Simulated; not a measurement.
# Eu2Ga2Se8Cd2, PBE: a self-consistent calculation at fixed positions

Program: an electronic-structure code (development build), plane waves with its own PAW datasets. The cell is disordered. It was generated, and needn't be a real material.

## Input

Lengths are in Å, energies in eV and positions fractional. Keys for the starting density, mixing and convergence are left out.

```yaml
crystal:
  lattice:
    - [6.12829, -0.213865, -0.20986]
    - [0.545164, 7.746855, 0.449975]
    - [-0.7745, -0.196254, 8.389931]
  atoms:
    - { symbol: Eu, position: [0.514727, 0.89261, 0.946392] }
    - { symbol: Eu, position: [0.97691, 0.194709, 0.876458] }
    - { symbol: Ga, position: [0.352224, 0.77653, 0.498319] }
    - { symbol: Ga, position: [0.312435, 0.449928, 0.321615] }
    - { symbol: Se, position: [0.243781, 0.539759, 0.989312] }
    - { symbol: Se, position: [0.155216, 0.484713, 0.623971] }
    - { symbol: Se, position: [0.027974, 0.801882, 0.736419] }
    - { symbol: Se, position: [0.466037, 0.108608, 0.272496] }
    - { symbol: Se, position: [0.118427, 0.854602, 0.187785] }
    - { symbol: Se, position: [0.830397, 0.903846, 0.42341] }
    - { symbol: Se, position: [0.724484, 0.554286, 0.476036] }
    - { symbol: Se, position: [0.587092, 0.508943, 0.783364] }
    - { symbol: Cd, position: [0.365784, 0.143447, 0.602304] }
    - { symbol: Cd, position: [0.775445, 0.515507, 0.130045] }
kpoints:
  mp_grid: { grid: [3, 3, 2], shift: [0.0, 0.5, 0.0] }
magnetization:
  spin_polarized: false
scf:
  occupations: { method: fermi_dirac }
  lower_state_search: "off"
hamiltonian:
  pseudopotentials: { kind: paw }
  xc: pbe
basis:
  ecutwfc: 420
```

## Result

- Free energy: -85349.0217 eV per cell, -6096.3587 eV per atom (its zero depends on the PAW datasets)
- Energy extrapolated to zero smearing: -85348.0059 eV per cell
- Valence electrons: 228
- k-points at the start of the run: 10
- Spin: not polarised

Electrons near each atom are the smooth valence density's integral over a sphere (radii in Å: Eu 1.40, Ga 1.40, Se 1.40, Cd 1.40). The spheres may overlap, only waves up to 11 Å⁻¹ are summed, and the values aren't ionic charges.

| Atom | Electrons |
|---|---|
| Eu 1 | 14.62 |
| Eu 2 | 14.63 |
| Ga 3 | 11.69 |
| Ga 4 | 11.67 |
| Se 5 | 14.80 |
| Se 6 | 14.84 |
| Se 7 | 14.80 |
| Se 8 | 14.80 |
| Se 9 | 14.76 |
| Se 10 | 14.67 |
| Se 11 | 14.79 |
| Se 12 | 14.78 |
| Cd 13 | 18.61 |
| Cd 14 | 18.58 |

Long-wave Fourier components of the smooth valence density, as its integral over the cell times exp(-iG·r), in electrons:

| h k l | d, Å | Re | Im |
|---|---|---|---|
| 0 0 1 | 8.357 | -12.7 | 5.56 |
| 0 1 0 | 7.771 | -20.0 | 23.8 |
| 1 0 0 | 6.083 | -8.88 | -19.8 |
| 0 1 1 | 5.785 | -1.52 | -7.74 |
| 0 1 -1 | 5.601 | -11.9 | 4.97 |
| 1 0 -1 | 5.243 | 0.59 | -2.18 |
| 1 1 0 | 4.879 | -8.04 | 5.47 |
| 1 -1 0 | 4.706 | 5.05 | -23.2 |
| 1 0 1 | 4.647 | 18.7 | 14.6 |
| 1 1 -1 | 4.370 | 10.0 | -23.1 |
| 1 -1 -1 | 4.323 | 1.39 | 10.2 |
| 0 0 2 | 4.179 | 3.57 | -2.33 |
| 1 1 1 | 4.073 | 23.9 | -13.0 |
| 1 -1 1 | 3.909 | -31.6 | 22.0 |

This state isn't known to be the ground state.
